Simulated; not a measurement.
# TeO, PBEsol: a self-consistent calculation at fixed positions

Program: an electronic-structure code (development build), plane waves with its own PAW datasets. The system is an isolated atom, molecule or cluster in a periodic box.

## Input

Lengths are in Å, energies in eV and positions fractional. Keys for the starting density, mixing and convergence are left out.

```yaml
crystal:
  lattice:
    - [9.045442, 0.0, 0.0]
    - [0.0, 10.657733, 0.0]
    - [0.0, 0.0, 11.363955]
  atoms:
    - { symbol: Te, position: [0.564421, 0.039965, 0.641826] }
    - { symbol: O, position: [0.485984, 0.155779, 0.487983] }
kpoints:
  mp_grid: { grid: [1, 1, 1], shift: [0.0, 0.0, 0.0] }
magnetization:
  spin_polarized: false
scf:
  occupations: { method: gaussian, width: 0.0321 }
  lower_state_search: "off"
hamiltonian:
  pseudopotentials: { kind: paw }
  xc: pbesol
basis:
  ecutwfc: 420
```

## Result

- Free energy: -7456.6570 eV per cell, -3728.3285 eV per atom (its zero depends on the PAW datasets)
- Energy extrapolated to zero smearing: -7456.6389 eV per cell
- Valence electrons: 22
- k-points at the start of the run: 1
- Spin: not polarised

Electrons near each atom are the smooth valence density's integral over a sphere (radii in Å: Te 1.40, O 0.95). The spheres may overlap, only waves up to 11 Å⁻¹ are summed, and the values aren't ionic charges.

| Atom | Electrons |
|---|---|
| Te 1 | 13.78 |
| O 2 | 5.22 |

Long-wave Fourier components of the smooth valence density, as its integral over the cell times exp(-iG·r), in electrons:

| h k l | d, Å | Re | Im |
|---|---|---|---|
| 0 0 1 | 11.364 | -15.6 | 11.2 |
| 0 1 0 | 10.658 | 17.9 | -8.78 |
| 1 0 0 | 9.045 | -19.4 | 5.22 |
| 0 1 1 | 7.774 | -9.60 | 17.6 |
| 0 1 -1 | 7.774 | -14.4 | -3.38 |
| 1 0 1 | 7.077 | 9.62 | -12.6 |
| 1 0 -1 | 7.077 | 18.2 | 6.62 |
| 1 1 0 | 6.896 | -14.7 | 13.0 |
| 1 -1 0 | 6.896 | -16.6 | -2.99 |
| 1 1 1 | 5.896 | 4.21 | -17.5 |
| 1 1 -1 | 5.896 | 16.3 | -1.56 |
| 1 -1 1 | 5.896 | 9.13 | -6.45 |
| 1 -1 -1 | 5.896 | 13.0 | 13.7 |
| 0 0 2 | 5.682 | 2.80 | -12.1 |

This state isn't known to be the ground state.
